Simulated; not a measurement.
# Pt12Hf4, PBE: a self-consistent calculation at fixed positions

Program: an electronic-structure code (development build), plane waves with its own PAW datasets. The cell is strained, with displaced atoms. It was generated, and needn't be a real material.

## Input

Lengths are in Å, energies in eV and positions fractional. Keys for the starting density, mixing and convergence are left out.

```yaml
crystal:
  lattice:
    - [5.461531, 0.004318, 0.001926]
    - [-2.727025, 4.735318, 0.004125]
    - [0.003147, 0.0096, 8.937065]
  atoms:
    - { symbol: Pt, position: [0.432676, 0.949071, 0.983865] }
    - { symbol: Pt, position: [0.500549, 0.46774, 0.505126] }
    - { symbol: Pt, position: [0.978407, 0.512786, 0.018868] }
    - { symbol: Pt, position: [0.562518, 0.037007, 0.501136] }
    - { symbol: Pt, position: [0.485468, 0.456541, 0.982129] }
    - { symbol: Pt, position: [0.004131, 0.491453, 0.480219] }
    - { symbol: Hf, position: [0.390412, 0.683641, 0.200732] }
    - { symbol: Hf, position: [0.635957, 0.340958, 0.73797] }
    - { symbol: Hf, position: [0.035493, 0.017513, 0.959846] }
    - { symbol: Hf, position: [0.007436, 0.994745, 0.49378] }
    - { symbol: Pt, position: [0.801999, 0.607745, 0.232817] }
    - { symbol: Pt, position: [0.166729, 0.831634, 0.74769] }
    - { symbol: Pt, position: [0.331137, 0.159805, 0.245859] }
    - { symbol: Pt, position: [0.198509, 0.327921, 0.754062] }
    - { symbol: Pt, position: [0.828176, 0.188442, 0.217444] }
    - { symbol: Pt, position: [0.695256, 0.881841, 0.745193] }
kpoints:
  mp_grid: { grid: [4, 4, 2], shift: [0.5, 0.5, 0.0] }
magnetization:
  spin_polarized: false
scf:
  occupations: { method: fermi_dirac, width: 0.0178 }
  lower_state_search: "off"
hamiltonian:
  pseudopotentials: { kind: paw }
  xc: pbe
basis:
  ecutwfc: 420
```

## Result

- Free energy: -213163.8031 eV per cell, -13322.7377 eV per atom (its zero depends on the PAW datasets)
- Energy extrapolated to zero smearing: -213163.8005 eV per cell
- Valence electrons: 320
- k-points at the start of the run: 16
- Spin: not polarised

Electrons near each atom are the smooth valence density's integral over a sphere (radii in Å: Pt 1.40, Hf 1.40). The spheres may overlap, only waves up to 11 Å⁻¹ are summed, and the values aren't ionic charges.

| Atom | Electrons |
|---|---|
| Pt 1 | 17.84 |
| Pt 2 | 17.49 |
| Pt 3 | 17.88 |
| Pt 4 | 17.50 |
| Pt 5 | 17.77 |
| Pt 6 | 17.33 |
| Hf 7 | 24.71 |
| Hf 8 | 24.81 |
| Hf 9 | 25.05 |
| Hf 10 | 24.38 |
| Pt 11 | 17.74 |
| Pt 12 | 17.59 |
| Pt 13 | 17.39 |
| Pt 14 | 17.78 |
| Pt 15 | 17.62 |
| Pt 16 | 17.52 |

Long-wave Fourier components of the smooth valence density, as its integral over the cell times exp(-iG·r), in electrons:

| h k l | d, Å | Re | Im |
|---|---|---|---|
| 0 0 1 | 8.937 | 10.1 | 6.88 |
| 0 1 0 | 4.737 | 6.52 | -12.3 |
| 1 0 0 | 4.735 | -3.48 | -2.17 |
| 1 -1 0 | 4.729 | 13.3 | -14.7 |
| 0 0 2 | 4.468 | 1.56 | -8.53 |
| 0 1 1 | 4.189 | 8.68 | 22.4 |
| 1 0 1 | 4.187 | -4.31 | -13.9 |
| 0 1 -1 | 4.182 | -14.5 | -2.66 |
| 1 0 -1 | 4.181 | -1.42 | -17.5 |
| 1 -1 -1 | 4.180 | -16.9 | -12.6 |
| 1 -1 1 | 4.179 | 11.8 | 13.0 |
| 0 1 2 | 3.254 | 23.6 | 16.3 |
| 1 0 2 | 3.253 | 33.1 | 5.59 |
| 1 -1 -2 | 3.248 | 2.12 | -17.4 |

This state isn't known to be the ground state.
